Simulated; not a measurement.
# PdAu, HSE06: a self-consistent calculation at fixed positions

Program: an electronic-structure code (development build), plane waves with its own PAW datasets. The cell is a known structure type with other elements put in, at an estimated volume. It was generated, and needn't be a real material.

## Input

Lengths are in Å, energies in eV and positions fractional. Keys for the starting density, mixing and convergence are left out.

```yaml
crystal:
  lattice:
    - [3.497304, 0.0, 0.0]
    - [0.0, 3.497304, 0.0]
    - [0.0, 0.0, 6.061994]
  atoms:
    - { symbol: Pd, position: [0.0, 0.0, 0.0] }
    - { symbol: Au, position: [0.5, 0.5, 0.5] }
kpoints:
  mp_grid: { grid: [4, 4, 2], shift: [0, 0, 0] }
magnetization:
  spin_polarized: false
scf:
  occupations: { method: fermi_dirac }
hamiltonian:
  pseudopotentials: { kind: paw }
  xc: hse06
basis:
  ecutwfc: 420
```

## Result

The hybrid ran on the mesh above. Its free energy and density were then corrected to a 5×5×3 mesh, by adding the change that a PBE run showed between the two meshes.

- Free energy: -20123.9429 eV per cell, -10061.9715 eV per atom (its zero depends on the PAW datasets)
- Valence electrons: 37
- k-points at the start of the run: 12
- Spin: not polarised

Electrons near each atom are the smooth valence density's integral over a sphere (radii in Å: Pd 1.40, Au 1.40). The spheres may overlap, only waves up to 11 Å⁻¹ are summed, and the values aren't ionic charges.

| Atom | Electrons |
|---|---|
| Pd 1 | 16.88 |
| Au 2 | 17.49 |

Long-wave Fourier components of the smooth valence density, as the integral over the cell of the density times exp(-iG·r), in electrons:

| h k l | d, Å | Re | Im |
|---|---|---|---|
| 0 0 1 | 6.062 | -0.68 | 0.00 |
| 0 1 0 | 3.497 | -0.17 | 0.00 |
| 1 0 0 | 3.497 | -0.17 | 0.00 |
| 0 0 2 | 3.031 | 23.7 | 0.00 |
| 0 1 1 | 3.029 | 23.7 | 0.00 |
| 0 1 -1 | 3.029 | 23.7 | 0.00 |
| 1 0 1 | 3.029 | 23.7 | 0.00 |
| 1 0 -1 | 3.029 | 23.7 | 0.00 |
| 1 1 0 | 2.473 | 19.6 | 0.00 |
| 1 -1 0 | 2.473 | 19.6 | 0.00 |
| 0 1 2 | 2.291 | 0.31 | 0.00 |
| 0 1 -2 | 2.291 | 0.31 | 0.00 |
| 1 0 2 | 2.291 | 0.31 | 0.00 |
| 1 0 -2 | 2.291 | 0.31 | 0.00 |

This state isn't known to be the ground state.
